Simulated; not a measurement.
# O6WBa2Ni, r2SCAN: a self-consistent calculation at fixed positions

Program: an electronic-structure code (development build), plane waves with its own PAW datasets. The cell is a slab in vacuum. It was generated, and needn't be a real material.

## Input

Lengths are in Å, energies in eV and positions fractional. Keys for the starting density, mixing and convergence are left out.

```yaml
crystal:
  lattice:
    - [5.91628, 0.0, 0.0]
    - [3.304163, 4.833271, 0.0]
    - [0.0, 0.0, 12.058318]
  atoms:
    - { symbol: O, position: [0.868354, 0.339448, 0.140309] }
    - { symbol: O, position: [0.33174, 0.861698, 0.149695] }
    - { symbol: O, position: [0.536179, 0.02813, 0.353069] }
    - { symbol: O, position: [0.08361, 0.486743, 0.353483] }
    - { symbol: O, position: [0.500178, 0.505686, 0.363766] }
    - { symbol: O, position: [0.876418, 0.899459, 0.145893] }
    - { symbol: W, position: [0.012411, 0.057308, 0.038971], spin: -1.0 }
    - { symbol: Ba, position: [0.337845, 0.390867, 0.150004] }
    - { symbol: Ba, position: [0.02434, 0.023372, 0.346085] }
    - { symbol: Ni, position: [0.703387, 0.696712, 0.236076], spin: 2.0 }
kpoints:
  mp_grid: { grid: [4, 4, 1], shift: [0.5, 0.5, 0.0] }
magnetization:
  spin_polarized: true
scf:
  occupations: { method: gaussian, width: 0.0183 }
hamiltonian:
  pseudopotentials: { kind: paw }
  xc: r2scan
basis:
  ecutwfc: 500
```

## Result

- Free energy: -31576.6358 eV per cell, -3157.6636 eV per atom (its zero depends on the PAW datasets)
- Energy extrapolated to zero smearing: -31576.6356 eV per cell
- Valence electrons: 88
- k-points at the start of the run: 8
- Spin: collinear
- Total spin moment of the cell: about 2.0 μB

Electrons near each atom are the smooth valence density's integral over a sphere (radii in Å: O 0.95, W 1.40, Ba 1.40, Ni 1.38). The spheres may overlap, only waves up to 11 Å⁻¹ are summed, and the values aren't ionic charges. The spin moments are the program's own, from other spheres that don't overlap.

| Atom | Electrons | Spin moment, μB |
|---|---|---|
| O 1 | 5.74 | 0.03 |
| O 2 | 5.64 | -0.02 |
| O 3 | 5.35 | 0.94 |
| O 4 | 5.36 | 0.90 |
| O 5 | 5.35 | 0.99 |
| O 6 | 5.66 | -0.04 |
| W 7 | 12.59 | -0.66 |
| Ba 8 | 7.37 | -0.02 |
| Ba 9 | 7.33 | -0.01 |
| Ni 10 | 17.11 | 1.59 |

Long-wave Fourier components of the smooth valence density, as its integral over the cell times exp(-iG·r), in electrons:

| h k l | d, Å | Re | Im |
|---|---|---|---|
| 0 0 1 | 12.058 | 14.2 | -63.8 |
| 0 0 2 | 6.029 | -19.2 | -8.27 |
| 1 1 0 | 5.205 | 1.87 | -10.1 |
| 1 0 0 | 4.884 | 7.53 | 9.65 |
| 0 1 0 | 4.833 | 5.50 | 8.01 |
| 1 1 1 | 4.779 | 1.98 | 0.42 |
| 1 1 -1 | 4.779 | 16.5 | -12.9 |
| 1 0 1 | 4.527 | 22.0 | 1.73 |
| 1 0 -1 | 4.527 | 0.44 | 0.62 |
| 0 1 1 | 4.486 | 20.9 | 0.17 |
| 0 1 -1 | 4.486 | -2.05 | -3.29 |
| 0 0 3 | 4.019 | 2.51 | -7.49 |
| 1 1 2 | 3.940 | 12.8 | -0.20 |
| 1 1 -2 | 3.940 | 23.7 | 8.43 |

This state isn't known to be the ground state.
